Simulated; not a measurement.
# O2La2S, PBE with spin-orbit coupling: a self-consistent calculation at fixed positions

Program: an electronic-structure code (development build), plane waves with its own PAW datasets. The cell matches entry 2106402 of the Crystallography Open Database, at 0.985 times its volume per atom.

## Input

Lengths are in Å, energies in eV and positions fractional. Keys for the starting density, mixing and convergence are left out.

```yaml
crystal:
  lattice:
    - [4.029176, 0.0, 0.0]
    - [-2.014588, 3.489372, 0.0]
    - [0.0, 0.0, 6.905026]
  atoms:
    - { symbol: O, position: [0.6667, 0.3333, 0.6287] }
    - { symbol: O, position: [0.3333, 0.6667, 0.3713] }
    - { symbol: La, position: [0.66667, 0.33333, 0.27929] }
    - { symbol: La, position: [0.33333, 0.66667, 0.72071] }
    - { symbol: S, position: [0.0, 0.0, 0.0] }
kpoints:
  mp_grid: { grid: [5, 5, 3], shift: [0.0, 0.0, 0.5] }
magnetization:
  noncollinear: true
  spin_orbit: true
scf:
  occupations: { method: cold, width: 0.0336 }
hamiltonian:
  pseudopotentials: { kind: paw_fr }
  xc: pbe
basis:
  ecutwfc: 420
```

## Result

- Free energy: -14558.6003 eV per cell, -2911.7201 eV per atom (its zero depends on the PAW datasets)
- Energy extrapolated to zero smearing: -14558.6003 eV per cell
- Valence electrons: 40
- k-points at the start of the run: 24
- Spin: spinor wavefunctions, with every site's spin moment under 0.01 μB

Electrons near each atom are the smooth valence density's integral over a sphere (radii in Å: O 0.95, La 1.40, S 1.32). The spheres may overlap, only waves up to 11 Å⁻¹ are summed, and the values aren't ionic charges.

| Atom | Electrons |
|---|---|
| O 1 | 5.69 |
| O 2 | 5.69 |
| La 3 | 8.26 |
| La 4 | 8.26 |
| S 5 | 5.42 |

Long-wave Fourier components of the smooth valence density, as its integral over the cell times exp(-iG·r), in electrons:

| h k l | d, Å | Re | Im |
|---|---|---|---|
| 0 0 1 | 6.905 | -5.89 | 0.00 |
| 0 1 0 | 3.489 | -6.74 | 0.00 |
| 1 0 0 | 3.489 | -6.74 | 0.00 |
| 1 -1 0 | 3.489 | -6.75 | 0.00 |
| 0 0 2 | 3.453 | -6.45 | 0.00 |
| 0 1 1 | 3.114 | 5.51 | 0.00 |
| 0 1 -1 | 3.114 | 8.44 | 0.00 |
| 1 0 1 | 3.114 | 8.44 | 0.00 |
| 1 0 -1 | 3.114 | 5.51 | 0.00 |
| 1 -1 1 | 3.114 | 5.51 | 0.00 |
| 1 -1 -1 | 3.114 | 8.44 | 0.00 |
| 0 1 2 | 2.454 | -0.60 | 0.00 |
| 0 1 -2 | 2.454 | 9.42 | 0.00 |
| 1 0 2 | 2.454 | 9.42 | 0.00 |

This state isn't known to be the ground state.
